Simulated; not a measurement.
# Sb2Te3, r2SCAN: a self-consistent calculation at fixed positions

Program: an electronic-structure code (development build), plane waves with its own PAW datasets. The cell matches entry 1530738 of the Crystallography Open Database, at 1.028 times its volume per atom.

## Input

Lengths are in Å, energies in eV and positions fractional. Keys for the starting density, mixing and convergence are left out.

```yaml
crystal:
  lattice:
    - [4.289827, 0.0, 0.0]
    - [-2.144913, 3.715101, 0.0]
    - [-2.144913, 1.238367, 10.080256]
  atoms:
    - { symbol: Sb, position: [0.6, 0.4, 0.8] }
    - { symbol: Sb, position: [0.4, 0.6, 0.2] }
    - { symbol: Te, position: [0.789, 0.211, 0.367] }
    - { symbol: Te, position: [0.211, 0.789, 0.633] }
    - { symbol: Te, position: [0.0, 0.0, 0.0] }
kpoints:
  mp_grid: { grid: [5, 5, 2], shift: [0.0, 0.0, 0.5] }
magnetization:
  spin_polarized: false
scf:
  occupations: { method: fermi_dirac }
  lower_state_search: "off"
hamiltonian:
  pseudopotentials: { kind: paw }
  xc: r2scan
basis:
  ecutwfc: 500
```

## Result

- Free energy: -33983.3652 eV per cell, -6796.6730 eV per atom (its zero depends on the PAW datasets)
- Energy extrapolated to zero smearing: -33983.3613 eV per cell
- Valence electrons: 78
- k-points at the start of the run: 15
- Spin: not polarised

Electrons near each atom are the smooth valence density's integral over a sphere (radii in Å: Sb 1.40, Te 1.40). The spheres may overlap, only waves up to 11 Å⁻¹ are summed, and the values aren't ionic charges.

| Atom | Electrons |
|---|---|
| Sb 1 | 12.90 |
| Sb 2 | 12.90 |
| Te 3 | 14.05 |
| Te 4 | 14.05 |
| Te 5 | 14.08 |

Long-wave Fourier components of the smooth valence density, as its integral over the cell times exp(-iG·r), in electrons:

| h k l | d, Å | Re | Im |
|---|---|---|---|
| 0 0 1 | 10.080 | 3.58 | 0.00 |
| 0 0 2 | 5.040 | -8.97 | 0.00 |
| 0 1 0 | 3.687 | -0.24 | 0.00 |
| 1 0 0 | 3.687 | -0.24 | 0.00 |
| 1 -1 -1 | 3.687 | -0.24 | 0.00 |
| 0 1 1 | 3.608 | -2.05 | 0.00 |
| 1 -1 0 | 3.608 | -2.05 | 0.00 |
| 1 0 -1 | 3.608 | -2.05 | 0.00 |
| 0 0 3 | 3.360 | 11.3 | 0.00 |
| 1 -1 -2 | 3.334 | 6.18 | 0.00 |
| 0 1 -1 | 3.334 | 6.17 | 0.00 |
| 1 0 1 | 3.334 | 6.17 | 0.00 |
| 0 1 2 | 3.166 | 46.6 | 0.00 |
| 1 0 -2 | 3.166 | 46.6 | 0.00 |

This state isn't known to be the ground state.
